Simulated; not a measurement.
# Cs2I6Cu2, PBE: a self-consistent calculation at fixed positions

Program: an electronic-structure code (development build), plane waves with its own PAW datasets. The cell is a known structure type with other elements put in, at an estimated volume. It was generated, and needn't be a real material.

## Input

Lengths are in Å, energies in eV and positions fractional. Keys for the starting density, mixing and convergence are left out.

```yaml
crystal:
  lattice:
    - [8.178908, 0.0, 0.0]
    - [-4.089454, 7.083144, 0.0]
    - [0.0, 0.0, 6.948576]
  atoms:
    - { symbol: Cs, position: [0.3333, 0.6667, 0.75] }
    - { symbol: Cs, position: [0.6666, 0.3333, 0.25] }
    - { symbol: I, position: [0.1653, 0.8347, 0.25] }
    - { symbol: I, position: [0.3306, 0.1653, 0.75] }
    - { symbol: I, position: [0.1653, 0.3306, 0.25] }
    - { symbol: I, position: [0.8347, 0.1653, 0.75] }
    - { symbol: I, position: [0.6694, 0.8347, 0.25] }
    - { symbol: I, position: [0.8347, 0.6694, 0.75] }
    - { symbol: Cu, position: [0.0, 0.0, 0.0] }
    - { symbol: Cu, position: [0.0, 0.0, 0.5] }
kpoints:
  mp_grid: { grid: [3, 3, 3], shift: [0.0, 0.0, 0.5] }
magnetization:
  spin_polarized: false
scf:
  occupations: { method: fermi_dirac, width: 0.0299 }
  lower_state_search: "off"
hamiltonian:
  pseudopotentials: { kind: paw }
  xc: pbe
basis:
  ecutwfc: 420
```

## Result

- Free energy: -69675.6098 eV per cell, -6967.5610 eV per atom (its zero depends on the PAW datasets)
- Energy extrapolated to zero smearing: -69675.5946 eV per cell
- Valence electrons: 158
- k-points at the start of the run: 8
- Spin: not polarised

Electrons near each atom are the smooth valence density's integral over a sphere (radii in Å: Cs 1.40, I 1.40, Cu 1.40). The spheres may overlap, only waves up to 11 Å⁻¹ are summed, and the values aren't ionic charges.

| Atom | Electrons |
|---|---|
| Cs 1 | 6.67 |
| Cs 2 | 6.67 |
| I 3 | 15.03 |
| I 4 | 15.03 |
| I 5 | 15.03 |
| I 6 | 15.03 |
| I 7 | 15.03 |
| I 8 | 15.03 |
| Cu 9 | 18.06 |
| Cu 10 | 18.06 |

Long-wave Fourier components of the smooth valence density, as its integral over the cell times exp(-iG·r), in electrons:

| h k l | d, Å | Re | Im |
|---|---|---|---|
| 0 1 0 | 7.083 | 45.0 | 0.00 |
| 1 0 0 | 7.083 | 45.0 | 0.00 |
| 1 -1 0 | 7.083 | 45.0 | 0.00 |
| 0 1 1 | 4.960 | 13.5 | 0.00 |
| 0 1 -1 | 4.960 | -13.5 | 0.00 |
| 1 0 1 | 4.960 | -13.5 | 0.00 |
| 1 0 -1 | 4.960 | 13.5 | 0.00 |
| 1 -1 1 | 4.960 | 13.5 | 0.00 |
| 1 -1 -1 | 4.960 | -13.5 | 0.00 |
| 1 1 0 | 4.090 | 16.5 | 0.00 |
| 1 -2 0 | 4.090 | 16.5 | 0.00 |
| 2 -1 0 | 4.090 | 16.5 | 0.01 |
| 0 2 0 | 3.542 | -7.52 | 0.00 |
| 2 0 0 | 3.542 | -7.52 | 0.00 |

This state isn't known to be the ground state.
